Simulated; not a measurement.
# Ni4Sb4S4, PBE: a self-consistent calculation at fixed positions

Program: an electronic-structure code (development build), plane waves with its own PAW datasets. The cell is a slab in vacuum. It was generated, and needn't be a real material.

## Input

Lengths are in Å, energies in eV and positions fractional. Keys for the starting density, mixing and convergence are left out.

```yaml
crystal:
  lattice:
    - [8.303164, 0.0, 0.0]
    - [-0.052743, -5.779066, 0.0]
    - [0.0, 0.0, 14.616922]
  atoms:
    - { symbol: Ni, position: [0.930305, 0.973081, 0.027111] }
    - { symbol: Ni, position: [0.166729, 0.482544, 0.190465] }
    - { symbol: Ni, position: [0.407127, 0.01716, 0.04449] }
    - { symbol: Ni, position: [0.695084, 0.519641, 0.179633] }
    - { symbol: Sb, position: [0.424112, 0.624264, 0.112505] }
    - { symbol: Sb, position: [0.671506, 0.124079, 0.11189] }
    - { symbol: Sb, position: [0.052607, 0.369235, 0.039903] }
    - { symbol: Sb, position: [0.039041, 0.876565, 0.179673] }
    - { symbol: S, position: [0.924704, 0.376325, 0.255436] }
    - { symbol: S, position: [0.667848, 0.870783, 0.249431] }
    - { symbol: S, position: [0.817946, 0.611627, 0.039298] }
    - { symbol: S, position: [0.289923, 0.103832, 0.178189] }
kpoints:
  mp_grid: { grid: [2, 3, 1], shift: [0.0, 0.0, 0.0] }
magnetization:
  spin_polarized: false
scf:
  occupations: { method: fermi_dirac }
  lower_state_search: "off"
hamiltonian:
  pseudopotentials: { kind: paw }
  xc: pbe
basis:
  ecutwfc: 420
```

## Result

- Free energy: -52903.1534 eV per cell, -4408.5961 eV per atom (its zero depends on the PAW datasets)
- Energy extrapolated to zero smearing: -52903.0104 eV per cell
- Valence electrons: 156
- k-points at the start of the run: 4
- Spin: not polarised

Electrons near each atom are the smooth valence density's integral over a sphere (radii in Å: Ni 1.38, Sb 1.40, S 1.32). The spheres may overlap, only waves up to 11 Å⁻¹ are summed, and the values aren't ionic charges.

| Atom | Electrons |
|---|---|
| Ni 1 | 17.66 |
| Ni 2 | 17.77 |
| Ni 3 | 17.54 |
| Ni 4 | 17.80 |
| Sb 5 | 13.08 |
| Sb 6 | 13.14 |
| Sb 7 | 13.14 |
| Sb 8 | 13.06 |
| S 9 | 5.17 |
| S 10 | 5.21 |
| S 11 | 5.40 |
| S 12 | 5.36 |

Long-wave Fourier components of the smooth valence density, as its integral over the cell times exp(-iG·r), in electrons:

| h k l | d, Å | Re | Im |
|---|---|---|---|
| 0 0 1 | 14.617 | 99.0 | -94.4 |
| 1 0 0 | 8.303 | 14.6 | 4.05 |
| 0 0 2 | 7.309 | 5.70 | -89.0 |
| 1 0 1 | 7.219 | 10.0 | -5.25 |
| 1 0 -1 | 7.219 | 4.90 | 6.53 |
| 0 1 0 | 5.779 | 0.22 | 1.15 |
| 1 0 2 | 5.486 | -0.57 | 2.20 |
| 1 0 -2 | 5.486 | 1.54 | -3.84 |
| 0 1 1 | 5.374 | 16.4 | 12.3 |
| 0 1 -1 | 5.374 | 8.43 | -16.2 |
| 0 0 3 | 4.872 | -21.1 | -28.0 |
| 1 -1 0 | 4.764 | -2.45 | 7.26 |
| 1 1 0 | 4.723 | -5.53 | -0.43 |
| 0 1 2 | 4.533 | 34.4 | -2.25 |

This state isn't known to be the ground state.
